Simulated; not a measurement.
# S2O8H4, a composed functional: a self-consistent calculation at fixed positions

Program: an electronic-structure code (development build), plane waves with its own PAW datasets. The cell is a slab in vacuum. It was generated, and needn't be a real material.

## Input

Lengths are in Å, energies in eV and positions fractional. Keys for the starting density, mixing and convergence are left out.

```yaml
crystal:
  lattice:
    - [8.514213, 0.0, 0.0]
    - [-1.15365, -4.743466, 0.0]
    - [0.0, 0.0, 20.44737651]
  atoms:
    - { symbol: S, position: [0.848756, 0.307555, 0.58429875] }
    - { symbol: S, position: [0.332438, 0.882808, 0.55313832] }
    - { symbol: O, position: [0.88486, 0.213354, 0.52047776] }
    - { symbol: O, position: [0.777029, 0.55545, 0.58295649] }
    - { symbol: O, position: [0.188343, 0.455773, 0.4177178] }
    - { symbol: O, position: [0.401653, 0.629247, 0.55257419] }
    - { symbol: O, position: [0.904276, 0.843636, 0.42566543] }
    - { symbol: O, position: [0.622463, 0.53707, 0.42429089] }
    - { symbol: O, position: [0.17215, 0.821014, 0.5121358] }
    - { symbol: O, position: [0.448586, 0.127179, 0.51566792] }
    - { symbol: H, position: [0.900541, 0.965711, 0.46493206] }
    - { symbol: H, position: [0.644194, 0.342696, 0.41570125] }
    - { symbol: H, position: [0.175602, 0.707274, 0.47351539] }
    - { symbol: H, position: [0.429166, 0.319333, 0.5220221] }
kpoints:
  mp_grid: { grid: [2, 4, 1], shift: [0.0, 0.5, 0.0] }
magnetization:
  spin_polarized: false
scf:
  occupations: { method: fermi_dirac }
  lower_state_search: "off"
hamiltonian:
  pseudopotentials: { kind: paw }
  xc: { exchange: slater, correlation: lyp }
efield:
  axis: 3
  dipole_correction: true
basis:
  ecutwfc: 420
```

## Result

- Free energy: -6133.4548 eV per cell, -438.1039 eV per atom (its zero depends on the PAW datasets)
- Energy extrapolated to zero smearing: -6133.2080 eV per cell
- Valence electrons: 64
- k-points at the start of the run: 4
- Spin: not polarised

Electrons near each atom are the smooth valence density's integral over a sphere (radii in Å: S 1.32, O 0.95, H 0.66). The spheres may overlap, only waves up to 11 Å⁻¹ are summed, and the values aren't ionic charges.

| Atom | Electrons |
|---|---|
| S 1 | 7.54 |
| S 2 | 7.96 |
| O 3 | 5.82 |
| O 4 | 5.74 |
| O 5 | 5.09 |
| O 6 | 5.80 |
| O 7 | 5.39 |
| O 8 | 5.39 |
| O 9 | 5.95 |
| O 10 | 5.93 |
| H 11 | 0.96 |
| H 12 | 0.89 |
| H 13 | 1.01 |
| H 14 | 0.93 |

Long-wave Fourier components of the smooth valence density, as its integral over the cell times exp(-iG·r), in electrons:

| h k l | d, Å | Re | Im |
|---|---|---|---|
| 0 0 1 | 20.447 | -58.7 | 2.34 |
| 0 0 2 | 10.224 | 44.5 | -4.43 |
| 1 0 0 | 8.273 | 0.84 | 0.95 |
| 1 0 1 | 7.669 | -1.67 | -1.47 |
| 1 0 -1 | 7.669 | 0.86 | 1.73 |
| 0 0 3 | 6.816 | -25.8 | 6.19 |
| 1 0 2 | 6.431 | 0.85 | 0.24 |
| 1 0 -2 | 6.431 | -2.24 | -6.05 |
| 1 0 3 | 5.261 | 1.48 | 1.78 |
| 1 0 -3 | 5.261 | 2.25 | 10.7 |
| 0 0 4 | 5.112 | 7.64 | -7.78 |
| 0 1 0 | 4.744 | -7.44 | 4.47 |
| 0 1 1 | 4.621 | 6.86 | -3.18 |
| 0 1 -1 | 4.621 | 4.33 | -4.86 |

This state isn't known to be the ground state.
